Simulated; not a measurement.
# Cs2MoCl6, a composed functional: a self-consistent calculation at fixed positions

Program: an electronic-structure code (development build), plane waves with its own PAW datasets. The cell is strained, with displaced atoms. It was generated, and needn't be a real material.

## Input

Lengths are in Å, energies in eV and positions fractional. Keys for the starting density, mixing and convergence are left out.

```yaml
crystal:
  lattice:
    - [-0.163008, 5.129587, 5.056054]
    - [4.848526, 0.02933, 4.863716]
    - [4.926786, 5.015509, -0.04893]
  atoms:
    - { symbol: Cs, position: [0.248622, 0.28895, 0.250015] }
    - { symbol: Cs, position: [0.797247, 0.750767, 0.717681] }
    - { symbol: Mo, position: [0.023786, 0.997607, 0.016711] }
    - { symbol: Cl, position: [0.232636, 0.779865, 0.205152] }
    - { symbol: Cl, position: [0.245224, 0.784612, 0.721972] }
    - { symbol: Cl, position: [0.769294, 0.233471, 0.789089] }
    - { symbol: Cl, position: [0.78026, 0.201539, 0.240738] }
    - { symbol: Cl, position: [0.279722, 0.208557, 0.764332] }
    - { symbol: Cl, position: [0.83736, 0.723502, 0.201795] }
kpoints:
  mp_grid: { grid: [2, 2, 2], shift: [0, 0, 0] }
magnetization:
  spin_polarized: false
scf:
  occupations: { method: fermi_dirac }
hamiltonian:
  pseudopotentials: { kind: paw }
  xc:
    exchange: hjs_pbesol
    correlation: pbesol
    exx: { coeff: 0.237, omega: 0.281 }
basis:
  ecutwfc: 420
```

## Result

The hybrid ran on the mesh above. Its free energy and density were then corrected to a 3×3×3 mesh, by adding the change that a PBEsol run showed between the two meshes.

- Free energy: -22549.3448 eV per cell, -2505.4828 eV per atom (its zero depends on the PAW datasets)
- Valence electrons: 74
- k-points at the start of the run: 8
- Spin: not polarised

Electrons near each atom are the smooth valence density's integral over a sphere (radii in Å: Cs 1.40, Mo 1.40, Cl 1.28). The spheres may overlap, only waves up to 11 Å⁻¹ are summed, and the values aren't ionic charges.

| Atom | Electrons |
|---|---|
| Cs 1 | 6.71 |
| Cs 2 | 6.70 |
| Mo 3 | 13.20 |
| Cl 4 | 6.56 |
| Cl 5 | 6.23 |
| Cl 6 | 6.26 |
| Cl 7 | 6.38 |
| Cl 8 | 6.28 |
| Cl 9 | 6.32 |

Long-wave Fourier components of the smooth valence density, as the integral over the cell of the density times exp(-iG·r), in electrons:

| h k l | d, Å | Re | Im |
|---|---|---|---|
| 1 0 0 | 5.958 | 18.1 | -2.90 |
| 0 0 1 | 5.782 | 14.8 | -0.85 |
| 1 1 1 | 5.703 | 16.1 | -2.57 |
| 0 1 0 | 5.659 | 15.1 | 0.54 |
| 1 0 1 | 5.056 | 10.2 | -4.84 |
| 1 1 0 | 4.979 | 10.7 | 2.36 |
| 0 1 1 | 4.964 | 10.2 | 0.69 |
| 1 0 -1 | 3.603 | 9.37 | 2.96 |
| 2 1 1 | 3.598 | 8.71 | -2.15 |
| 1 -1 0 | 3.571 | 7.46 | -5.68 |
| 1 1 2 | 3.514 | 8.39 | -4.65 |
| 0 1 -1 | 3.499 | 8.29 | -1.73 |
| 1 2 1 | 3.434 | 7.87 | -7.04 |
| 2 0 1 | 3.091 | 5.47 | -3.84 |

This state isn't known to be the ground state.
